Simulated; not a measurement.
# S2TlCr, CAM-B3LYP: a self-consistent calculation at fixed positions

Program: an electronic-structure code (development build), plane waves with its own PAW datasets. The cell is a known structure type with other elements put in, at an estimated volume. It was generated, and needn't be a real material.

## Input

Lengths are in Å, energies in eV and positions fractional. Keys for the starting density, mixing and convergence are left out.

```yaml
crystal:
  lattice:
    - [3.538335, 0.0, 0.0]
    - [-1.769167, 3.064288, 0.0]
    - [0.0, -2.042855, 6.898022]
  atoms:
    - { symbol: S, position: [0.276, 0.552, 0.828], spin: 0.0 }
    - { symbol: S, position: [0.724, 0.448, 0.172], spin: 0.0 }
    - { symbol: Tl, position: [0.5, 0.0, 0.5], spin: 0.0 }
    - { symbol: Cr, position: [0.0, 0.0, 0.0], spin: 3.0 }
kpoints:
  mp_grid: { grid: [6, 6, 3], shift: [0, 0, 0] }
magnetization:
  spin_polarized: true
scf:
  occupations: { method: fermi_dirac }
hamiltonian:
  pseudopotentials: { kind: paw }
  xc: cam_b3lyp
basis:
  ecutwfc: 420
```

## Result

- Free energy: -16677.7186 eV per cell, -4169.4297 eV per atom (its zero depends on the PAW datasets)
- Energy extrapolated to zero smearing: -16677.7186 eV per cell
- Valence electrons: 39
- k-points at the start of the run: 34
- Spin: collinear
- Total spin moment of the cell: about 3.0 μB

Electrons near each atom are the smooth valence density's integral over a sphere (radii in Å: S 1.32, Tl 1.40, Cr 1.40). The spheres may overlap, only waves up to 11 Å⁻¹ are summed, and the values aren't ionic charges. The spin moments are the program's own, from other spheres that don't overlap.

| Atom | Electrons | Spin moment, μB |
|---|---|---|
| S 1 | 5.58 | -0.04 |
| S 2 | 5.58 | -0.04 |
| Tl 3 | 11.23 | -0.01 |
| Cr 4 | 13.56 | 2.77 |

Long-wave Fourier components of the smooth valence density, as its integral over the cell times exp(-iG·r), in electrons:

| h k l | d, Å | Re | Im |
|---|---|---|---|
| 0 0 1 | 6.898 | 6.38 | 0.00 |
| 0 0 2 | 3.449 | 14.3 | 0.00 |
| 1 -1 0 | 3.031 | 1.49 | 0.00 |
| 0 1 -1 | 3.031 | 1.49 | 0.00 |
| 1 0 0 | 3.031 | 1.49 | 0.00 |
| 0 1 0 | 2.938 | 11.0 | 0.00 |
| 1 0 -1 | 2.938 | 11.0 | 0.00 |
| 1 -1 1 | 2.938 | 11.0 | 0.00 |
| 0 1 -2 | 2.636 | 17.9 | 0.00 |
| 1 0 1 | 2.636 | 17.9 | 0.00 |
| 1 -1 -1 | 2.636 | 17.9 | 0.00 |
| 0 1 1 | 2.463 | 0.04 | 0.00 |
| 1 0 -2 | 2.463 | 0.04 | 0.00 |
| 1 -1 2 | 2.463 | 0.04 | 0.00 |

This state isn't known to be the ground state. A hybrid can settle in a wrong state on a partly filled d or f shell, so these values are doubtful.
